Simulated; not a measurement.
# NaLi5Sn4, PBE: a self-consistent calculation at fixed positions

Program: an electronic-structure code (development build), plane waves with its own PAW datasets. The cell matches entry 7221391 of the Crystallography Open Database, at 0.994 times its volume per atom.

## Input

Lengths are in Å, energies in eV and positions fractional. Keys for the starting density, mixing and convergence are left out.

```yaml
crystal:
  lattice:
    - [4.699891, 0.0, 0.0]
    - [-2.349946, 4.070226, 0.0]
    - [-2.349946, 1.356742, 10.550637]
  atoms:
    - { symbol: Na, position: [0.499, 0.501, 0.497] }
    - { symbol: Li, position: [0.591, 0.409, 0.773] }
    - { symbol: Li, position: [0.939, 0.061, 0.817] }
    - { symbol: Sn, position: [0.7673, 0.2327, 0.3019] }
    - { symbol: Sn, position: [0.6785, 0.3215, 0.0355] }
    - { symbol: Li, position: [0.855, 0.145, 0.565] }
    - { symbol: Sn, position: [0.2213, 0.7787, 0.6639] }
    - { symbol: Li, position: [0.06, 0.94, 0.18] }
    - { symbol: Sn, position: [0.3137, 0.6863, 0.9411] }
    - { symbol: Li, position: [0.138, 0.862, 0.414] }
kpoints:
  mp_grid: { grid: [5, 5, 2], shift: [0.0, 0.0, 0.5] }
magnetization:
  spin_polarized: false
scf:
  occupations: { method: fermi_dirac }
  lower_state_search: "off"
hamiltonian:
  pseudopotentials: { kind: paw }
  xc: pbe
basis:
  ecutwfc: 420
```

## Result

- Free energy: -26608.6902 eV per cell, -2660.8690 eV per atom (its zero depends on the PAW datasets)
- Energy extrapolated to zero smearing: -26608.6480 eV per cell
- Valence electrons: 80
- k-points at the start of the run: 15
- Spin: not polarised

Electrons near each atom are the smooth valence density's integral over a sphere (radii in Å: Na 1.40, Li 1.40, Sn 1.40). The spheres may overlap, only waves up to 11 Å⁻¹ are summed, and the values aren't ionic charges.

| Atom | Electrons |
|---|---|
| Na 1 | 8.36 |
| Li 2 | 2.72 |
| Li 3 | 2.63 |
| Sn 4 | 12.27 |
| Sn 5 | 12.34 |
| Li 6 | 2.75 |
| Sn 7 | 12.35 |
| Li 8 | 2.57 |
| Sn 9 | 12.30 |
| Li 10 | 2.79 |

Long-wave Fourier components of the smooth valence density, as the integral over the cell of the density times exp(-iG·r), in electrons:

| h k l | d, Å | Re | Im |
|---|---|---|---|
| 0 0 1 | 10.551 | 3.23 | 2.96 |
| 0 0 2 | 5.275 | 9.34 | 0.90 |
| 1 0 0 | 4.037 | -7.88 | 1.05 |
| 1 -1 -1 | 4.037 | -7.88 | -1.05 |
| 0 1 0 | 4.037 | -7.88 | -1.05 |
| 1 0 -1 | 3.942 | -21.8 | 3.88 |
| 0 1 1 | 3.942 | -21.8 | -3.88 |
| 1 -1 0 | 3.942 | -21.8 | -3.88 |
| 0 1 -1 | 3.619 | 15.4 | -0.39 |
| 1 0 1 | 3.619 | 15.4 | 0.39 |
| 1 -1 -2 | 3.619 | 15.4 | -0.39 |
| 0 0 3 | 3.517 | 16.3 | 5.87 |
| 1 0 -2 | 3.424 | -10.8 | -0.43 |
| 0 1 2 | 3.424 | -10.8 | 0.43 |

This state isn't known to be the ground state.
